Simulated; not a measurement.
# K4HgP2, Hartree-Fock: a self-consistent calculation at fixed positions

Program: an electronic-structure code (development build), plane waves with its own PAW datasets. The cell is strained, with displaced atoms. It was generated, and needn't be a real material.

## Input

Lengths are in Å, energies in eV and positions fractional. Keys for the starting density, mixing and convergence are left out.

```yaml
crystal:
  lattice:
    - [2.916085, 4.793118, 0.076803]
    - [-2.919132, 4.794877, -0.099608]
    - [0.280745, -3.216872, 9.358961]
  atoms:
    - { symbol: K, position: [0.383233, 0.389896, 0.16504] }
    - { symbol: K, position: [0.601081, 0.586476, 0.83118] }
    - { symbol: Hg, position: [0.000595, 0.023155, 0.006484] }
    - { symbol: P, position: [0.108453, 0.09367, 0.268933] }
    - { symbol: P, position: [0.91698, 0.899184, 0.724515] }
    - { symbol: K, position: [0.209679, 0.213668, 0.616392] }
    - { symbol: K, position: [0.79769, 0.799576, 0.380612] }
kpoints:
  mp_grid: { grid: [3, 3, 1], shift: [0, 0, 0] }
magnetization:
  spin_polarized: false
scf:
  occupations: { method: fermi_dirac, width: 0.1332 }
hamiltonian:
  pseudopotentials: { kind: paw }
  xc: hf
basis:
  ecutwfc: 420
```

## Result

The hybrid ran on the mesh above. Its free energy and density were then corrected to a 4×4×2 mesh, by adding the change that a PBE run showed between the two meshes.

- Free energy: -21256.7483 eV per cell, -3036.6783 eV per atom (its zero depends on the PAW datasets)
- Valence electrons: 66
- k-points at the start of the run: 5
- Spin: not polarised

Electrons near each atom are the smooth valence density's integral over a sphere (radii in Å: K 1.40, Hg 1.40, P 1.39). The spheres may overlap, only waves up to 11 Å⁻¹ are summed, and the values aren't ionic charges.

| Atom | Electrons |
|---|---|
| K 1 | 7.83 |
| K 2 | 7.82 |
| Hg 3 | 18.62 |
| P 4 | 4.38 |
| P 5 | 4.29 |
| K 6 | 7.82 |
| K 7 | 7.82 |

Long-wave Fourier components of the smooth valence density, as its integral over the cell times exp(-iG·r), in electrons:

| h k l | d, Å | Re | Im |
|---|---|---|---|
| 0 0 1 | 9.339 | 13.5 | -0.78 |
| 1 0 0 | 4.944 | 15.9 | -1.16 |
| 0 1 0 | 4.859 | 15.0 | -3.23 |
| 0 1 -1 | 4.774 | 9.43 | -1.04 |
| 1 1 -1 | 4.729 | 16.9 | -3.61 |
| 0 0 2 | 4.669 | 3.19 | -1.75 |
| 1 0 -1 | 4.620 | 10.1 | 0.72 |
| 1 1 0 | 4.529 | 10.5 | -1.38 |
| 1 0 1 | 4.155 | 4.94 | -1.24 |
| 1 1 -2 | 3.965 | 5.03 | -2.30 |
| 0 1 1 | 3.960 | 5.14 | -4.08 |
| 0 1 -2 | 3.826 | 32.2 | -1.02 |
| 1 0 -2 | 3.635 | 31.9 | 1.48 |
| 1 1 1 | 3.634 | 31.7 | -1.65 |

This state isn't known to be the ground state.
